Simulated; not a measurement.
# BSb, PBEsol with spin-orbit coupling: a self-consistent calculation at fixed positions

Program: an electronic-structure code (development build), plane waves with its own PAW datasets. The cell is a known structure type with other elements put in, at an estimated volume, with no exact symmetry. It was generated, and needn't be a real material.

## Input

Lengths are in Å, energies in eV and positions fractional. Keys for the starting density, mixing and convergence are left out.

```yaml
crystal:
  lattice:
    - [-0.09385578, 2.52562813, 2.58849236]
    - [2.54208029, 0.0373129, 2.45732468]
    - [2.66062936, 2.51300952, -0.08123617]
  atoms:
    - { symbol: B, position: [0.076547, 0.081889, 0.968794] }
    - { symbol: Sb, position: [0.186701, 0.351891, 0.198029] }
kpoints:
  mp_grid: { grid: [6, 6, 6], shift: [0.5, 0.5, 0.0] }
magnetization:
  noncollinear: true
  spin_orbit: true
scf:
  occupations: { method: gaussian, width: 0.011 }
hamiltonian:
  pseudopotentials: { kind: paw_fr }
  xc: pbesol
basis:
  ecutwfc: 420
```

## Result

- Free energy: -6560.1874 eV per cell, -3280.0937 eV per atom (its zero depends on the PAW datasets)
- Energy extrapolated to zero smearing: -6560.1874 eV per cell
- Valence electrons: 18
- k-points at the start of the run: 108
- Spin: spinor wavefunctions, with every site's spin moment under 0.01 μB

Electrons near each atom are the smooth valence density's integral over a sphere (radii in Å: B 1.15, Sb 1.40). The spheres may overlap, only waves up to 11 Å⁻¹ are summed, and the values aren't ionic charges.

| Atom | Electrons |
|---|---|
| B 1 | 3.24 |
| Sb 2 | 13.66 |

Long-wave Fourier components of the smooth valence density, as the integral over the cell of the density times exp(-iG·r), in electrons:

| h k l | d, Å | Re | Im |
|---|---|---|---|
| 1 0 0 | 3.053 | 4.80 | -8.98 |
| 0 0 1 | 3.032 | 4.34 | -8.19 |
| 1 1 1 | 2.915 | 0.30 | 7.58 |
| 0 1 0 | 2.857 | -3.89 | -7.51 |
| 0 1 1 | 2.642 | -6.45 | 2.07 |
| 1 1 0 | 2.557 | -6.90 | 0.95 |
| 1 0 1 | 2.500 | -4.68 | -5.30 |
| 1 0 -1 | 1.917 | 5.94 | 0.13 |
| 1 1 2 | 1.826 | 4.91 | 1.87 |
| 1 -1 0 | 1.806 | 2.94 | 4.47 |
| 2 1 1 | 1.806 | 4.61 | 2.11 |
| 0 1 -1 | 1.770 | 3.04 | -4.27 |
| 1 2 1 | 1.767 | 4.18 | -2.74 |
| 0 1 2 | 1.619 | 0.02 | 4.32 |

This state isn't known to be the ground state.
